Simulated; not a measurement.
# MgSe, PBE0 with spin-orbit coupling: a self-consistent calculation at fixed positions

Program: an electronic-structure code (development build), plane waves with its own PAW datasets. The cell matches entry 9008673 of the Crystallography Open Database, at 1.022 times its volume per atom.

## Input

Lengths are in Å, energies in eV and positions fractional. Keys for the starting density, mixing and convergence are left out.

```yaml
crystal:
  lattice:
    - [0.0, 2.745381, 2.745381]
    - [2.745381, 0.0, 2.745381]
    - [2.745381, 2.745381, 0.0]
  atoms:
    - { symbol: Mg, position: [0.0, 0.0, 0.0] }
    - { symbol: Se, position: [0.5, 0.5, 0.5] }
kpoints:
  mp_grid: { grid: [3, 3, 3], shift: [0, 0, 0] }
magnetization:
  noncollinear: true
  spin_orbit: true
scf:
  occupations: { method: fermi_dirac }
hamiltonian:
  pseudopotentials: { kind: paw_fr }
  xc: pbe0
basis:
  ecutwfc: 420
```

## Result

The hybrid ran on the mesh above. Its free energy and density were then corrected to a 6×6×6 mesh, by adding the change that a PBE run showed between the two meshes.

- Free energy: -7396.7034 eV per cell, -3698.3517 eV per atom (its zero depends on the PAW datasets)
- Valence electrons: 26
- k-points at the start of the run: 4
- Spin: spinor wavefunctions, with every site's spin moment under 0.01 μB

Electrons near each atom are the smooth valence density's integral over a sphere (radii in Å: Mg 1.40, Se 1.40). The spheres may overlap, only waves up to 11 Å⁻¹ are summed, and the values aren't ionic charges.

| Atom | Electrons |
|---|---|
| Mg 1 | 8.83 |
| Se 2 | 15.20 |

Long-wave Fourier components of the smooth valence density, as its integral over the cell times exp(-iG·r), in electrons:

| h k l | d, Å | Re | Im |
|---|---|---|---|
| 0 0 1 | 3.170 | -4.15 | 0.00 |
| 0 1 0 | 3.170 | -4.15 | 0.00 |
| 1 0 0 | 3.170 | -4.15 | 0.00 |
| 1 1 1 | 3.170 | -4.15 | 0.00 |
| 0 1 1 | 2.745 | 17.0 | 0.00 |
| 1 0 1 | 2.745 | 17.0 | 0.00 |
| 1 1 0 | 2.745 | 17.0 | 0.00 |
| 0 1 -1 | 1.941 | 13.2 | 0.00 |
| 1 0 -1 | 1.941 | 13.2 | 0.00 |
| 1 1 2 | 1.941 | 13.2 | 0.00 |
| 1 2 1 | 1.941 | 13.2 | 0.00 |
| 1 -1 0 | 1.941 | 13.2 | 0.00 |
| 2 1 1 | 1.941 | 13.2 | 0.00 |
| 1 1 -1 | 1.655 | -1.23 | 0.00 |

This state isn't known to be the ground state.
